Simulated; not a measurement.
# Br6F2H2, a composed functional: a self-consistent calculation at fixed positions

Program: an electronic-structure code (development build), plane waves with its own PAW datasets. The cell is a crystal's, with a point defect. It was generated, and needn't be a real material.

## Input

Lengths are in Å, energies in eV and positions fractional. Keys for the starting density, mixing and convergence are left out.

```yaml
crystal:
  lattice:
    - [3.126111, 5.381533, 0.117851]
    - [-3.270028, 5.464624, 0.06367]
    - [0.062425, 0.120748, 7.268286]
  atoms:
    - { symbol: Br, position: [0.687765, 0.946506, 0.997172] }
    - { symbol: Br, position: [0.060827, 0.623373, 0.5189] }
    - { symbol: Br, position: [0.359868, 0.686635, 0.987205] }
    - { symbol: Br, position: [0.301686, 0.053675, 0.508174] }
    - { symbol: Br, position: [0.949519, 0.358791, 0.988597] }
    - { symbol: Br, position: [0.633653, 0.300978, 0.494128] }
    - { symbol: F, position: [0.677808, 0.672213, 0.097256] }
    - { symbol: H, position: [0.339931, 0.32471, 0.567379] }
    - { symbol: H, position: [0.670836, 0.662807, 0.203654] }
    - { symbol: F, position: [0.318236, 0.328074, 0.729073] }
kpoints:
  mp_grid: { grid: [4, 3, 3], shift: [0.0, 0.5, 0.0] }
magnetization:
  spin_polarized: false
scf:
  occupations: { method: cold, width: 0.0108 }
  lower_state_search: "off"
hamiltonian:
  pseudopotentials: { kind: paw }
  xc: { exchange: r2scan, correlation: pbe }
basis:
  ecutwfc: 500
```

## Result

- Free energy: -18391.7476 eV per cell, -1839.1748 eV per atom (its zero depends on the PAW datasets)
- Energy extrapolated to zero smearing: -18391.7474 eV per cell
- Valence electrons: 58
- k-points at the start of the run: 19
- Spin: not polarised

Electrons near each atom are the smooth valence density's integral over a sphere (radii in Å: Br 1.40, F 0.96, H 0.66). The spheres may overlap, only waves up to 11 Å⁻¹ are summed, and the values aren't ionic charges.

| Atom | Electrons |
|---|---|
| Br 1 | 6.02 |
| Br 2 | 5.89 |
| Br 3 | 5.91 |
| Br 4 | 5.89 |
| Br 5 | 5.92 |
| Br 6 | 5.94 |
| F 7 | 7.06 |
| H 8 | 0.72 |
| H 9 | 1.81 |
| F 10 | 6.71 |

Long-wave Fourier components of the smooth valence density, as its integral over the cell times exp(-iG·r), in electrons:

| h k l | d, Å | Re | Im |
|---|---|---|---|
| 0 0 1 | 7.264 | 3.87 | 4.32 |
| 0 1 0 | 5.572 | -7.66 | -0.88 |
| 1 0 0 | 5.444 | -6.88 | -1.02 |
| 1 1 0 | 5.419 | -9.13 | 0.39 |
| 0 1 1 | 4.425 | 6.74 | 9.09 |
| 1 0 1 | 4.425 | 8.44 | 10.1 |
| 0 1 -1 | 4.417 | -10.3 | 12.2 |
| 1 1 1 | 4.416 | -10.2 | -11.8 |
| 1 0 -1 | 4.291 | -11.5 | 10.7 |
| 1 1 -1 | 4.275 | 6.13 | -7.75 |
| 0 0 2 | 3.632 | 18.1 | -7.46 |
| 1 -1 0 | 3.197 | 3.15 | 0.50 |
| 1 2 0 | 3.182 | 3.69 | -0.30 |
| 2 1 0 | 3.110 | 3.10 | -0.25 |

This state isn't known to be the ground state.
